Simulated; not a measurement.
# YS4Mo2, PBE with spin-orbit coupling: a self-consistent calculation at fixed positions

Program: an electronic-structure code (development build), plane waves with its own PAW datasets. The cell is a known structure type with other elements put in, then strained and with its atoms displaced. It was generated, and needn't be a real material.

## Input

Lengths are in Å, energies in eV and positions fractional. Keys for the starting density, mixing and convergence are left out.

```yaml
crystal:
  lattice:
    - [0.071933, 3.396517, 0.014904]
    - [3.84001, -1.593679, 5.323106]
    - [2.942862, 0.0391, -5.296313]
  atoms:
    - { symbol: "Y", position: [0.022183, 0.993056, 0.994288] }
    - { symbol: S, position: [0.374401, 0.745251, 0.017033] }
    - { symbol: S, position: [0.630406, 0.279314, 0.983562] }
    - { symbol: S, position: [0.08152, 0.207057, 0.436013] }
    - { symbol: S, position: [0.907151, 0.782668, 0.54733] }
    - { symbol: Mo, position: [0.261195, 0.513084, 0.291171], spin: 2, spin_axis: [0.48569, 0.00645, -0.87411] }
    - { symbol: Mo, position: [0.698315, 0.463371, 0.690512], spin: 2, spin_axis: [0.48569, 0.00645, -0.87411] }
kpoints:
  mp_grid: { grid: [5, 3, 4], shift: [0.5, 0.5, 0.5] }
magnetization:
  noncollinear: true
  spin_orbit: true
scf:
  occupations: { method: methfessel_paxton, width: 0.265 }
hamiltonian:
  pseudopotentials: { kind: paw_fr }
  xc: pbe
basis:
  ecutwfc: 420
```

## Result

- Free energy: -17376.7070 eV per cell, -2482.3867 eV per atom (its zero depends on the PAW datasets)
- Energy extrapolated to zero smearing: -17376.7057 eV per cell
- Valence electrons: 63
- k-points at the start of the run: 60
- Spin: spinor wavefunctions, with every site's spin moment under 0.01 μB

Electrons near each atom are the smooth valence density's integral over a sphere (radii in Å: Y 1.40, S 1.32, Mo 1.40). The spheres may overlap, only waves up to 11 Å⁻¹ are summed, and the values aren't ionic charges.

| Atom | Electrons |
|---|---|
| Y 1 | 9.56 |
| S 2 | 5.66 |
| S 3 | 5.64 |
| S 4 | 5.58 |
| S 5 | 5.52 |
| Mo 6 | 12.65 |
| Mo 7 | 12.61 |

Long-wave Fourier components of the smooth valence density, as its integral over the cell times exp(-iG·r), in electrons:

| h k l | d, Å | Re | Im |
|---|---|---|---|
| 0 1 0 | 5.973 | -13.2 | -1.16 |
| 0 0 1 | 5.493 | 1.87 | -0.59 |
| 0 1 -1 | 5.311 | 11.1 | 0.27 |
| 0 1 1 | 3.393 | 10.4 | 1.23 |
| 1 0 0 | 3.301 | 3.49 | -1.02 |
| 0 2 -1 | 3.265 | 5.90 | 1.27 |
| 1 -1 0 | 3.230 | 6.73 | -1.25 |
| 0 1 -2 | 3.027 | 15.1 | -0.41 |
| 0 2 0 | 2.987 | 9.85 | 3.18 |
| 1 -1 1 | 2.975 | 14.4 | 0.48 |
| 1 0 -1 | 2.946 | 13.9 | 0.22 |
| 0 0 2 | 2.747 | 1.50 | -0.65 |
| 1 0 1 | 2.725 | -14.7 | -3.06 |
| 1 1 -1 | 2.659 | -2.60 | -2.86 |

This state isn't known to be the ground state.
